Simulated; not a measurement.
# NH3, PBE: a self-consistent calculation at fixed positions

Program: an electronic-structure code (development build), plane waves with its own PAW datasets. The system is an isolated atom, molecule or cluster in a periodic box.

## Input

Lengths are in Å, energies in eV and positions fractional. Keys for the starting density, mixing and convergence are left out.

```yaml
crystal:
  lattice:
    - [10.64778, 0.0, 0.0]
    - [0.0, 11.2651, 0.0]
    - [0.0, 0.0, 11.112257]
  atoms:
    - { symbol: "N", position: [0.530558158, 0.479571027, 0.52411893] }
    - { symbol: H, position: [0.53915802, 0.564411862, 0.552150072] }
    - { symbol: H, position: [0.530272364, 0.478776731, 0.441579436] }
    - { symbol: H, position: [0.46084198, 0.435588138, 0.558420564] }
kpoints:
  mp_grid: { grid: [1, 1, 1], shift: [0.0, 0.0, 0.0] }
magnetization:
  spin_polarized: false
scf:
  occupations: { method: gaussian, width: 0.0192 }
  lower_state_search: "off"
hamiltonian:
  pseudopotentials: { kind: paw }
  xc: pbe
basis:
  ecutwfc: 420
```

## Result

- Free energy: -432.2800 eV per cell, -108.0700 eV per atom (its zero depends on the PAW datasets)
- Energy extrapolated to zero smearing: -432.2800 eV per cell
- Valence electrons: 8
- k-points at the start of the run: 1
- Spin: not polarised

Electrons near each atom are the smooth valence density's integral over a sphere (radii in Å: N 1.02, H 0.66). The spheres may overlap, only waves up to 11 Å⁻¹ are summed, and the values aren't ionic charges.

| Atom | Electrons |
|---|---|
| N 1 | 5.61 |
| H 2 | 0.97 |
| H 3 | 1.17 |
| H 4 | 1.05 |

Long-wave Fourier components of the smooth valence density, as its integral over the cell times exp(-iG·r), in electrons:

| h k l | d, Å | Re | Im |
|---|---|---|---|
| 0 1 0 | 11.265 | -7.57 | -0.81 |
| 0 0 1 | 11.112 | -7.54 | 1.08 |
| 1 0 0 | 10.648 | -7.52 | 1.21 |
| 0 1 1 | 7.911 | 7.24 | -0.24 |
| 0 1 -1 | 7.911 | 7.05 | 1.77 |
| 1 1 0 | 7.738 | 7.19 | -0.39 |
| 1 -1 0 | 7.738 | 7.06 | -1.91 |
| 1 0 1 | 7.688 | 6.96 | -2.15 |
| 1 0 -1 | 7.688 | 7.22 | -0.14 |
| 1 1 1 | 6.350 | -6.75 | 1.29 |
| 1 1 -1 | 6.350 | -6.82 | -0.54 |
| 1 -1 1 | 6.350 | -6.46 | 2.76 |
| 1 -1 -1 | 6.350 | -6.87 | 0.85 |
| 0 2 0 | 5.633 | 6.43 | 1.45 |

This state isn't known to be the ground state.
